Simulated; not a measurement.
# B4Na4P7K8, PBE: a self-consistent calculation at fixed positions

Program: an electronic-structure code (development build), plane waves with its own PAW datasets. The cell is a crystal's, with a point defect. It was generated, and needn't be a real material.

## Input

Lengths are in Å, energies in eV and positions fractional. Keys for the starting density, mixing and convergence are left out.

```yaml
crystal:
  lattice:
    - [6.379455, 7.666303, -0.109136]
    - [6.256953, -2.452911, -0.094908]
    - [0.129381, 2.54377, -10.407895]
  atoms:
    - { symbol: B, position: [0.250122, 0.77248, 0.991835] }
    - { symbol: B, position: [0.756002, 0.244729, 0.002018] }
    - { symbol: Na, position: [0.138167, 0.316562, 0.894553] }
    - { symbol: Na, position: [0.671527, 0.800761, 0.869028] }
    - { symbol: Na, position: [0.360271, 0.167355, 0.125763] }
    - { symbol: Na, position: [0.833036, 0.711653, 0.132203] }
    - { symbol: P, position: [0.234748, 0.060143, 0.346116] }
    - { symbol: P, position: [0.735213, 0.589076, 0.361489] }
    - { symbol: P, position: [0.266637, 0.43549, 0.619984] }
    - { symbol: P, position: [0.772492, 0.905804, 0.630422] }
    - { symbol: K, position: [0.98329, 0.848008, 0.829045] }
    - { symbol: K, position: [0.505588, 0.377924, 0.807808] }
    - { symbol: K, position: [0.497391, 0.633987, 0.177451] }
    - { symbol: K, position: [0.981487, 0.175518, 0.186349] }
    - { symbol: B, position: [0.2658, 0.202908, 0.487688] }
    - { symbol: B, position: [0.750267, 0.783558, 0.508646] }
    - { symbol: P, position: [0.677088, 0.089797, 0.085267] }
    - { symbol: P, position: [0.331242, 0.897504, 0.904319] }
    - { symbol: P, position: [0.80843, 0.44793, 0.900007] }
    - { symbol: K, position: [0.083939, 0.667946, 0.402133] }
    - { symbol: K, position: [0.59584, 0.196878, 0.411005] }
    - { symbol: K, position: [0.417694, 0.822614, 0.593898] }
    - { symbol: K, position: [0.898081, 0.325483, 0.609403] }
kpoints:
  mp_grid: { grid: [2, 3, 2], shift: [0.0, 0.5, 0.0] }
magnetization:
  spin_polarized: false
scf:
  occupations: { method: fermi_dirac, width: 0.0227 }
  lower_state_search: "off"
hamiltonian:
  pseudopotentials: { kind: paw }
  xc: pbe
basis:
  ecutwfc: 420
```

## Result

- Free energy: -24163.7402 eV per cell, -1050.5974 eV per atom (its zero depends on the PAW datasets)
- Energy extrapolated to zero smearing: -24163.7324 eV per cell
- Valence electrons: 155
- k-points at the start of the run: 8
- Spin: not polarised

Electrons near each atom are the smooth valence density's integral over a sphere (radii in Å: B 1.15, Na 1.40, P 1.39, K 1.40). The spheres may overlap, only waves up to 11 Å⁻¹ are summed, and the values aren't ionic charges.

| Atom | Electrons |
|---|---|
| B 1 | 2.94 |
| B 2 | 3.00 |
| Na 3 | 8.22 |
| Na 4 | 8.43 |
| Na 5 | 8.29 |
| Na 6 | 8.34 |
| P 7 | 4.55 |
| P 8 | 4.42 |
| P 9 | 4.35 |
| P 10 | 4.97 |
| K 11 | 7.83 |
| K 12 | 7.83 |
| K 13 | 7.83 |
| K 14 | 7.84 |
| B 15 | 2.64 |
| B 16 | 3.09 |
| P 17 | 4.84 |
| P 18 | 4.97 |
| P 19 | 4.58 |
| K 20 | 7.82 |
| K 21 | 7.83 |
| K 22 | 7.84 |
| K 23 | 7.84 |

Long-wave Fourier components of the smooth valence density, as the integral over the cell of the density times exp(-iG·r), in electrons:

| h k l | d, Å | Re | Im |
|---|---|---|---|
| 0 0 1 | 10.402 | 10.4 | 1.98 |
| 1 0 0 | 9.207 | -2.63 | 9.44 |
| 1 0 1 | 7.861 | -0.45 | 4.65 |
| 0 1 0 | 6.321 | 1.60 | 0.91 |
| 1 1 0 | 6.285 | -14.5 | -4.87 |
| 1 0 -1 | 6.214 | 0.68 | 2.27 |
| 0 1 -1 | 5.756 | 6.44 | 2.82 |
| 1 1 1 | 5.440 | -7.26 | -3.38 |
| 1 1 -1 | 5.321 | -0.31 | -5.52 |
| 0 0 2 | 5.201 | 3.44 | 3.04 |
| 0 1 1 | 5.106 | -0.69 | -4.27 |
| 1 0 2 | 5.060 | 2.22 | 3.52 |
| 2 0 1 | 4.626 | -2.73 | 1.28 |
| 2 0 0 | 4.603 | -1.84 | 6.37 |

This state isn't known to be the ground state.
